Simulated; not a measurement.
# ThC, a composed functional: a self-consistent calculation at fixed positions

Program: an electronic-structure code (development build), plane waves with its own PAW datasets. The cell is a known structure type with other elements put in, then strained and with its atoms displaced. It was generated, and needn't be a real material.

## Input

Lengths are in Å, energies in eV and positions fractional. Keys for the starting density, mixing and convergence are left out.

```yaml
crystal:
  lattice:
    - [3.887078, 0.001211, 0.004975]
    - [0.001211, 3.869594, 0.029144]
    - [0.004975, 0.029144, 3.933346]
  atoms:
    - { symbol: Th, position: [0.025698, 0.999877, 0.003593] }
    - { symbol: C, position: [0.509118, 0.509039, 0.433835] }
kpoints:
  mp_grid: { grid: [5, 5, 5], shift: [0.0, 0.5, 0.0] }
magnetization:
  spin_polarized: false
scf:
  occupations: { method: gaussian, width: 0.2021 }
  lower_state_search: "off"
hamiltonian:
  pseudopotentials: { kind: paw }
  xc: { exchange: rpw86, correlation: none }
basis:
  ecutwfc: 420
```

## Result

- Free energy: -13424.1419 eV per cell, -6712.0710 eV per atom (its zero depends on the PAW datasets)
- Energy extrapolated to zero smearing: -13424.1099 eV per cell
- Valence electrons: 16
- k-points at the start of the run: 63
- Spin: not polarised

Electrons near each atom are the smooth valence density's integral over a sphere (radii in Å: Th 1.40, C 1.06). The spheres may overlap, only waves up to 11 Å⁻¹ are summed, and the values aren't ionic charges.

| Atom | Electrons |
|---|---|
| Th 1 | 8.32 |
| C 2 | 3.20 |

Long-wave Fourier components of the smooth valence density, as the integral over the cell of the density times exp(-iG·r), in electrons:

| h k l | d, Å | Re | Im |
|---|---|---|---|
| 0 0 1 | 3.933 | 2.97 | -1.42 |
| 1 0 0 | 3.887 | 2.56 | -0.75 |
| 0 1 0 | 3.869 | 2.61 | 0.18 |
| 0 1 1 | 2.779 | 5.16 | 0.67 |
| 1 0 1 | 2.768 | 5.07 | 0.16 |
| 1 0 -1 | 2.761 | 4.98 | -1.40 |
| 1 1 0 | 2.743 | 5.07 | -0.73 |
| 1 -1 0 | 2.741 | 5.07 | -0.49 |
| 0 1 -1 | 2.738 | 4.89 | -0.86 |
| 1 1 1 | 2.263 | 0.49 | -0.73 |
| 1 -1 -1 | 2.258 | 0.55 | 0.30 |
| 1 -1 1 | 2.240 | 0.55 | -0.85 |
| 1 1 -1 | 2.237 | 0.61 | 0.42 |
| 0 0 2 | 1.966 | 1.66 | 0.67 |

This state isn't known to be the ground state.
